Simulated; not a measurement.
# I2Sb2Se4Mn2, PBE: a self-consistent calculation at fixed positions

Program: an electronic-structure code (development build), plane waves with its own PAW datasets. The cell is disordered. It was generated, and needn't be a real material.

## Input

Lengths are in Å, energies in eV and positions fractional. Keys for the starting density, mixing and convergence are left out.

```yaml
crystal:
  lattice:
    - [7.276214, 0.053605, 0.326535]
    - [0.188648, 7.332168, 1.408215]
    - [-0.201593, -1.892173, 5.367227]
  atoms:
    - { symbol: I, position: [0.58538, 0.824022, 0.811114] }
    - { symbol: I, position: [0.999155, 0.765818, 0.564771] }
    - { symbol: Sb, position: [0.735614, 0.156373, 0.498802] }
    - { symbol: Sb, position: [0.367335, 0.903502, 0.320447] }
    - { symbol: Se, position: [0.946068, 0.907404, 0.093806] }
    - { symbol: Se, position: [0.363643, 0.184626, 0.778979] }
    - { symbol: Se, position: [0.912289, 0.282733, 0.989133] }
    - { symbol: Se, position: [0.105215, 0.353288, 0.456653] }
    - { symbol: Mn, position: [0.209072, 0.567957, 0.965966] }
    - { symbol: Mn, position: [0.649114, 0.549643, 0.316155] }
kpoints:
  mp_grid: { grid: [3, 3, 3], shift: [0.0, 0.0, 0.5] }
magnetization:
  spin_polarized: false
scf:
  occupations: { method: fermi_dirac }
  lower_state_search: "off"
hamiltonian:
  pseudopotentials: { kind: paw }
  xc: pbe
basis:
  ecutwfc: 420
```

## Result

- Free energy: -57657.7845 eV per cell, -5765.7785 eV per atom (its zero depends on the PAW datasets)
- Energy extrapolated to zero smearing: -57657.3766 eV per cell
- Valence electrons: 158
- k-points at the start of the run: 14
- Spin: not polarised

Electrons near each atom are the smooth valence density's integral over a sphere (radii in Å: I 1.40, Sb 1.40, Se 1.40, Mn 1.40). The spheres may overlap, only waves up to 11 Å⁻¹ are summed, and the values aren't ionic charges.

| Atom | Electrons |
|---|---|
| I 1 | 15.00 |
| I 2 | 14.97 |
| Sb 3 | 12.79 |
| Sb 4 | 12.81 |
| Se 5 | 14.72 |
| Se 6 | 14.68 |
| Se 7 | 14.66 |
| Se 8 | 14.63 |
| Mn 9 | 13.70 |
| Mn 10 | 13.69 |

Long-wave Fourier components of the smooth valence density, as its integral over the cell times exp(-iG·r), in electrons:

| h k l | d, Å | Re | Im |
|---|---|---|---|
| 0 1 0 | 7.378 | 7.29 | 3.59 |
| 1 0 0 | 7.277 | 15.8 | 1.43 |
| 0 0 1 | 5.630 | -3.20 | 1.49 |
| 1 1 0 | 5.294 | -9.81 | 0.96 |
| 1 -1 0 | 5.075 | -7.49 | 13.5 |
| 0 1 -1 | 4.839 | -6.83 | -3.25 |
| 1 0 1 | 4.476 | 11.6 | -12.9 |
| 1 0 -1 | 4.430 | -3.36 | 3.88 |
| 0 1 1 | 4.184 | 5.75 | 10.3 |
| 1 1 -1 | 4.064 | 27.3 | 24.0 |
| 1 -1 1 | 3.996 | -0.51 | 14.3 |
| 0 2 0 | 3.689 | -19.9 | 15.4 |
| 1 1 1 | 3.678 | -10.6 | -22.0 |
| 2 0 0 | 3.639 | 9.00 | 0.21 |

This state isn't known to be the ground state.
